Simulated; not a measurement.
# CdCN2, BLYP: a self-consistent calculation at fixed positions

Program: an electronic-structure code (development build), plane waves with its own PAW datasets. The cell is strained, with displaced atoms. It was generated, and needn't be a real material.

## Input

Lengths are in Å, energies in eV and positions fractional. Keys for the starting density, mixing and convergence are left out.

```yaml
crystal:
  lattice:
    - [3.422751, 0.042611, 0.022368]
    - [-1.674474, 3.036376, 0.053328]
    - [0.006127, -1.936115, 5.037614]
  atoms:
    - { symbol: Cd, position: [0.994662, 0.986331, 0.001024] }
    - { symbol: C, position: [0.485831, 0.997717, 0.478987] }
    - { symbol: "N", position: [0.408375, 0.854145, 0.256676] }
    - { symbol: "N", position: [0.565177, 0.170816, 0.744334] }
kpoints:
  mp_grid: { grid: [6, 6, 4], shift: [0.0, 0.0, 0.5] }
magnetization:
  spin_polarized: false
scf:
  occupations: { method: fermi_dirac }
  lower_state_search: "off"
hamiltonian:
  pseudopotentials: { kind: paw }
  xc: blyp
basis:
  ecutwfc: 420
```

## Result

- Free energy: -9291.4782 eV per cell, -2322.8695 eV per atom (its zero depends on the PAW datasets)
- Energy extrapolated to zero smearing: -9291.4782 eV per cell
- Valence electrons: 34
- k-points at the start of the run: 72
- Spin: not polarised

Electrons near each atom are the smooth valence density's integral over a sphere (radii in Å: Cd 1.40, C 1.06, N 1.02). The spheres may overlap, only waves up to 11 Å⁻¹ are summed, and the values aren't ionic charges.

| Atom | Electrons |
|---|---|
| Cd 1 | 18.66 |
| C 2 | 5.23 |
| N 3 | 5.56 |
| N 4 | 5.10 |

Long-wave Fourier components of the smooth valence density, as the integral over the cell of the density times exp(-iG·r), in electrons:

| h k l | d, Å | Re | Im |
|---|---|---|---|
| 0 0 1 | 5.077 | 13.6 | -0.41 |
| 1 0 0 | 2.977 | 5.21 | -0.27 |
| 0 1 -1 | 2.972 | 5.32 | 1.95 |
| 1 -1 0 | 2.906 | 5.26 | -1.77 |
| 0 1 0 | 2.877 | 18.7 | 0.90 |
| 1 0 -1 | 2.776 | 18.0 | 0.67 |
| 1 -1 1 | 2.746 | 17.8 | 0.23 |
| 0 0 2 | 2.538 | 7.56 | 0.38 |
| 1 0 1 | 2.401 | 10.5 | 0.54 |
| 1 -1 -1 | 2.346 | 10.3 | -1.06 |
| 0 1 -2 | 2.337 | 9.91 | 0.82 |
| 0 1 1 | 2.203 | 13.0 | 0.18 |
| 1 0 -2 | 2.111 | 12.5 | 1.15 |
| 1 -1 2 | 2.111 | 12.5 | -0.61 |

This state isn't known to be the ground state.
